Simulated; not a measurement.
# Ti7C7, PBE: a self-consistent calculation at fixed positions

Program: an electronic-structure code (development build), plane waves with its own PAW datasets. The cell is a slab in vacuum. It was generated, and needn't be a real material.

## Input

Lengths are in Å, energies in eV and positions fractional. Keys for the starting density, mixing and convergence are left out.

```yaml
crystal:
  lattice:
    - [3.080295, 0.0, 0.0]
    - [1.479976, -2.644322, 0.0]
    - [0.0, 0.0, 28.099121]
  atoms:
    - { symbol: Ti, position: [0.254629, 0.232432, 0.070787] }
    - { symbol: Ti, position: [0.592125, 0.620049, 0.15635] }
    - { symbol: Ti, position: [0.938929, 0.91313, 0.240469] }
    - { symbol: Ti, position: [0.290406, 0.232245, 0.331766] }
    - { symbol: Ti, position: [0.582856, 0.609316, 0.4197] }
    - { symbol: Ti, position: [0.903626, 0.913296, 0.50631] }
    - { symbol: Ti, position: [0.235953, 0.248268, 0.595888] }
    - { symbol: C, position: [0.618129, 0.563481, 0.01941] }
    - { symbol: C, position: [0.944498, 0.904538, 0.105557] }
    - { symbol: C, position: [0.276295, 0.176429, 0.198156] }
    - { symbol: C, position: [0.592464, 0.617506, 0.285374] }
    - { symbol: C, position: [0.933931, 0.925105, 0.372047] }
    - { symbol: C, position: [0.222727, 0.244095, 0.46364] }
    - { symbol: C, position: [0.593586, 0.546509, 0.54791] }
kpoints:
  mp_grid: { grid: [7, 7, 1], shift: [0.5, 0.5, 0.0] }
magnetization:
  spin_polarized: false
scf:
  occupations: { method: fermi_dirac, width: 0.0149 }
  lower_state_search: "off"
hamiltonian:
  pseudopotentials: { kind: paw }
  xc: pbe
basis:
  ecutwfc: 420
```

## Result

- Free energy: -19258.0666 eV per cell, -1375.5762 eV per atom (its zero depends on the PAW datasets)
- Energy extrapolated to zero smearing: -19258.0636 eV per cell
- Valence electrons: 112
- k-points at the start of the run: 25
- Spin: not polarised

Electrons near each atom are the smooth valence density's integral over a sphere (radii in Å: Ti 1.40, C 1.06). The spheres may overlap, only waves up to 11 Å⁻¹ are summed, and the values aren't ionic charges.

| Atom | Electrons |
|---|---|
| Ti 1 | 11.68 |
| Ti 2 | 11.61 |
| Ti 3 | 11.63 |
| Ti 4 | 11.61 |
| Ti 5 | 11.48 |
| Ti 6 | 11.69 |
| Ti 7 | 10.91 |
| C 8 | 3.23 |
| C 9 | 4.01 |
| C 10 | 4.06 |
| C 11 | 3.88 |
| C 12 | 3.94 |
| C 13 | 3.96 |
| C 14 | 3.90 |

Long-wave Fourier components of the smooth valence density, as its integral over the cell times exp(-iG·r), in electrons:

| h k l | d, Å | Re | Im |
|---|---|---|---|
| 0 0 1 | 28.099 | -22.9 | -49.0 |
| 0 0 2 | 14.050 | 12.0 | -15.1 |
| 0 0 3 | 9.366 | -9.68 | -2.31 |
| 0 0 4 | 7.025 | -3.19 | -12.5 |
| 0 0 5 | 5.620 | 1.93 | -1.41 |
| 0 0 6 | 4.683 | -6.92 | -3.14 |
| 0 0 7 | 4.014 | -3.36 | -6.62 |
| 0 0 8 | 3.512 | -1.48 | 5.06 |
| 0 0 9 | 3.122 | -6.77 | -1.03 |
| 0 0 10 | 2.810 | 0.97 | -5.07 |
| 1 0 0 | 2.688 | -1.91 | -5.37 |
| 1 0 1 | 2.676 | -0.86 | 1.63 |
| 1 0 -1 | 2.676 | -4.20 | -3.10 |
| 0 1 0 | 2.644 | 2.36 | -3.12 |

This state isn't known to be the ground state.
